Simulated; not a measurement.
# BaF6Cr, r2SCAN: a self-consistent calculation at fixed positions

Program: an electronic-structure code (development build), plane waves with its own PAW datasets. The cell is strained, with displaced atoms. It was generated, and needn't be a real material.

## Input

Lengths are in Å, energies in eV and positions fractional. Keys for the starting density, mixing and convergence are left out.

```yaml
crystal:
  lattice:
    - [3.81386, 2.0589, 2.287945]
    - [-3.730953, 1.90141, 2.300297]
    - [-0.094937, -4.125272, 2.440805]
  atoms:
    - { symbol: Ba, position: [0.508771, 0.49801, 0.491319] }
    - { symbol: F, position: [0.251702, 0.883339, 0.250687] }
    - { symbol: F, position: [0.258465, 0.248632, 0.894881] }
    - { symbol: F, position: [0.897921, 0.262332, 0.241283] }
    - { symbol: F, position: [0.731086, 0.115471, 0.747437] }
    - { symbol: F, position: [0.09862, 0.747591, 0.729652] }
    - { symbol: F, position: [0.72146, 0.766326, 0.099507] }
    - { symbol: Cr, position: [0.980613, 0.008568, 0.979863] }
kpoints:
  mp_grid: { grid: [4, 4, 4], shift: [0.0, 0.5, 0.0] }
magnetization:
  spin_polarized: true
scf:
  occupations: { method: fermi_dirac }
hamiltonian:
  pseudopotentials: { kind: paw }
  xc: r2scan
basis:
  ecutwfc: 500
```

## Result

- Free energy: -14214.4694 eV per cell, -1776.8087 eV per atom (its zero depends on the PAW datasets)
- Energy extrapolated to zero smearing: -14214.4623 eV per cell
- Valence electrons: 66
- k-points at the start of the run: 32
- Spin: collinear
- Total spin moment of the cell: about 2.0 μB

Electrons near each atom are the smooth valence density's integral over a sphere (radii in Å: Ba 1.40, F 0.96, Cr 1.40). The spheres may overlap, only waves up to 11 Å⁻¹ are summed, and the values aren't ionic charges. The spin moments are the program's own, from other spheres that don't overlap.

| Atom | Electrons | Spin moment, μB |
|---|---|---|
| Ba 1 | 7.30 | 0.00 |
| F 2 | 6.73 | -0.01 |
| F 3 | 6.81 | 0.01 |
| F 4 | 6.77 | 0.04 |
| F 5 | 6.79 | 0.01 |
| F 6 | 6.74 | 0.03 |
| F 7 | 6.81 | 0.01 |
| Cr 8 | 15.93 | 1.51 |

Long-wave Fourier components of the smooth valence density, as its integral over the cell times exp(-iG·r), in electrons:

| h k l | d, Å | Re | Im |
|---|---|---|---|
| 1 0 0 | 4.723 | 13.3 | 1.60 |
| 0 0 1 | 4.716 | 14.7 | 1.16 |
| 0 1 0 | 4.634 | 14.9 | -0.58 |
| 1 -1 0 | 3.770 | 10.4 | 1.96 |
| 1 0 -1 | 3.644 | 11.0 | 0.24 |
| 0 1 -1 | 3.515 | 11.4 | -2.93 |
| 0 1 1 | 3.129 | 16.3 | 0.08 |
| 1 0 1 | 3.097 | 13.3 | 2.72 |
| 1 -1 -1 | 2.995 | 12.5 | 2.30 |
| 1 1 0 | 2.982 | 14.3 | 0.54 |
| 1 -1 1 | 2.896 | 15.9 | 4.72 |
| 1 1 -1 | 2.749 | 14.4 | -0.73 |
| 2 0 0 | 2.361 | -6.03 | -0.43 |
| 0 0 2 | 2.358 | -6.61 | 0.41 |

This state isn't known to be the ground state.
